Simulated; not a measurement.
# Sc2SO2, r2SCAN: a self-consistent calculation at fixed positions

Program: an electronic-structure code (development build), plane waves with its own PAW datasets. The cell is a known structure type with other elements put in, at an estimated volume. It was generated, and needn't be a real material.

## Input

Lengths are in Å, energies in eV and positions fractional. Keys for the starting density, mixing and convergence are left out.

```yaml
crystal:
  lattice:
    - [1.892382, 3.2777, 0.0]
    - [-1.892382, 3.2777, 0.0]
    - [0.0, 0.0, 6.543102]
  atoms:
    - { symbol: Sc, position: [0.3333, 0.3334, 0.29] }
    - { symbol: Sc, position: [0.6667, 0.6666, 0.71] }
    - { symbol: S, position: [0.0, 0.0, 0.0] }
    - { symbol: O, position: [0.3333, 0.3334, 0.64] }
    - { symbol: O, position: [0.6667, 0.6666, 0.36] }
kpoints:
  mp_grid: { grid: [6, 6, 3], shift: [0.0, 0.0, 0.0] }
magnetization:
  spin_polarized: false
scf:
  occupations: { method: fermi_dirac }
  lower_state_search: "off"
hamiltonian:
  pseudopotentials: { kind: paw }
  xc: r2scan
basis:
  ecutwfc: 500
```

## Result

- Free energy: -6334.6056 eV per cell, -1266.9211 eV per atom (its zero depends on the PAW datasets)
- Energy extrapolated to zero smearing: -6334.6056 eV per cell
- Valence electrons: 40
- k-points at the start of the run: 34
- Spin: not polarised

Electrons near each atom are the smooth valence density's integral over a sphere (radii in Å: Sc 1.40, S 1.32, O 0.95). The spheres may overlap, only waves up to 11 Å⁻¹ are summed, and the values aren't ionic charges.

| Atom | Electrons |
|---|---|
| Sc 1 | 9.37 |
| Sc 2 | 9.37 |
| S 3 | 5.35 |
| O 4 | 5.68 |
| O 5 | 5.68 |

Long-wave Fourier components of the smooth valence density, as the integral over the cell of the density times exp(-iG·r), in electrons:

| h k l | d, Å | Re | Im |
|---|---|---|---|
| 0 0 1 | 6.543 | -6.75 | 0.00 |
| 0 1 0 | 3.278 | -8.45 | 0.00 |
| 1 0 0 | 3.278 | -8.44 | 0.00 |
| 1 1 0 | 3.278 | -8.44 | 0.00 |
| 0 0 2 | 3.272 | -10.3 | 0.00 |
| 0 1 1 | 2.931 | 2.81 | 0.00 |
| 0 1 -1 | 2.931 | 11.2 | 0.00 |
| 1 0 1 | 2.931 | 2.80 | 0.00 |
| 1 0 -1 | 2.931 | 11.2 | 0.00 |
| 1 1 1 | 2.931 | 11.2 | 0.00 |
| 1 1 -1 | 2.931 | 2.80 | 0.00 |
| 0 1 2 | 2.316 | 4.22 | 0.00 |
| 0 1 -2 | 2.316 | 8.41 | 0.00 |
| 1 0 2 | 2.316 | 4.22 | 0.00 |

This state isn't known to be the ground state.
